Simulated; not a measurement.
# Ca4Au4Ge4, PBE: a self-consistent calculation at fixed positions

Program: an electronic-structure code (development build), plane waves with its own PAW datasets. The cell is a slab in vacuum. It was generated, and needn't be a real material.

## Input

Lengths are in Å, energies in eV and positions fractional. Keys for the starting density, mixing and convergence are left out.

```yaml
crystal:
  lattice:
    - [4.432007, 0.0, 0.0]
    - [-0.005689, 7.276835, 0.0]
    - [0.0, 0.0, 19.937042]
  atoms:
    - { symbol: Ca, position: [0.619575, 0.929609, 0.159905] }
    - { symbol: Ca, position: [0.055587, 0.970052, 0.354406] }
    - { symbol: Ca, position: [0.596065, 0.460864, 0.161199] }
    - { symbol: Ca, position: [0.121226, 0.469274, 0.349165] }
    - { symbol: Au, position: [0.591381, 0.252044, 0.026617] }
    - { symbol: Au, position: [0.07253, 0.262062, 0.217729] }
    - { symbol: Au, position: [0.089507, 0.748705, 0.091345] }
    - { symbol: Au, position: [0.576818, 0.741815, 0.28395] }
    - { symbol: Ge, position: [0.574213, 0.647917, 0.034819] }
    - { symbol: Ge, position: [0.106056, 0.648503, 0.225313] }
    - { symbol: Ge, position: [0.085588, 0.179285, 0.100139] }
    - { symbol: Ge, position: [0.606002, 0.206611, 0.285194] }
kpoints:
  mp_grid: { grid: [4, 3, 1], shift: [0.0, 0.0, 0.0] }
magnetization:
  spin_polarized: false
scf:
  occupations: { method: fermi_dirac }
  lower_state_search: "off"
hamiltonian:
  pseudopotentials: { kind: paw }
  xc: pbe
basis:
  ecutwfc: 420
```

## Result

- Free energy: -77046.9266 eV per cell, -6420.5772 eV per atom (its zero depends on the PAW datasets)
- Energy extrapolated to zero smearing: -77046.8044 eV per cell
- Valence electrons: 172
- k-points at the start of the run: 7
- Spin: not polarised

Electrons near each atom are the smooth valence density's integral over a sphere (radii in Å: Ca 1.40, Au 1.40, Ge 1.40). The spheres may overlap, only waves up to 11 Å⁻¹ are summed, and the values aren't ionic charges.

| Atom | Electrons |
|---|---|
| Ca 1 | 8.57 |
| Ca 2 | 8.39 |
| Ca 3 | 8.63 |
| Ca 4 | 8.45 |
| Au 5 | 17.70 |
| Au 6 | 18.05 |
| Au 7 | 17.91 |
| Au 8 | 17.94 |
| Ge 9 | 12.72 |
| Ge 10 | 13.06 |
| Ge 11 | 12.90 |
| Ge 12 | 12.92 |

Long-wave Fourier components of the smooth valence density, as its integral over the cell times exp(-iG·r), in electrons:

| h k l | d, Å | Re | Im |
|---|---|---|---|
| 0 0 1 | 19.937 | 56.8 | -121 |
| 0 0 2 | 9.969 | -30.8 | -37.9 |
| 0 1 0 | 7.277 | -9.59 | -1.75 |
| 0 1 1 | 6.836 | -4.59 | 1.78 |
| 0 1 -1 | 6.836 | -7.13 | -9.31 |
| 0 0 3 | 6.646 | 20.4 | -3.27 |
| 0 1 2 | 5.878 | 0.88 | 0.37 |
| 0 1 -2 | 5.878 | 2.09 | -5.07 |
| 0 0 4 | 4.984 | 16.0 | -37.3 |
| 0 1 3 | 4.907 | 2.99 | -6.38 |
| 0 1 -3 | 4.907 | -6.30 | 6.80 |
| 1 0 0 | 4.432 | 0.38 | 1.58 |
| 1 0 1 | 4.326 | -10.9 | -3.39 |
| 1 0 -1 | 4.326 | -4.37 | 13.6 |

This state isn't known to be the ground state.
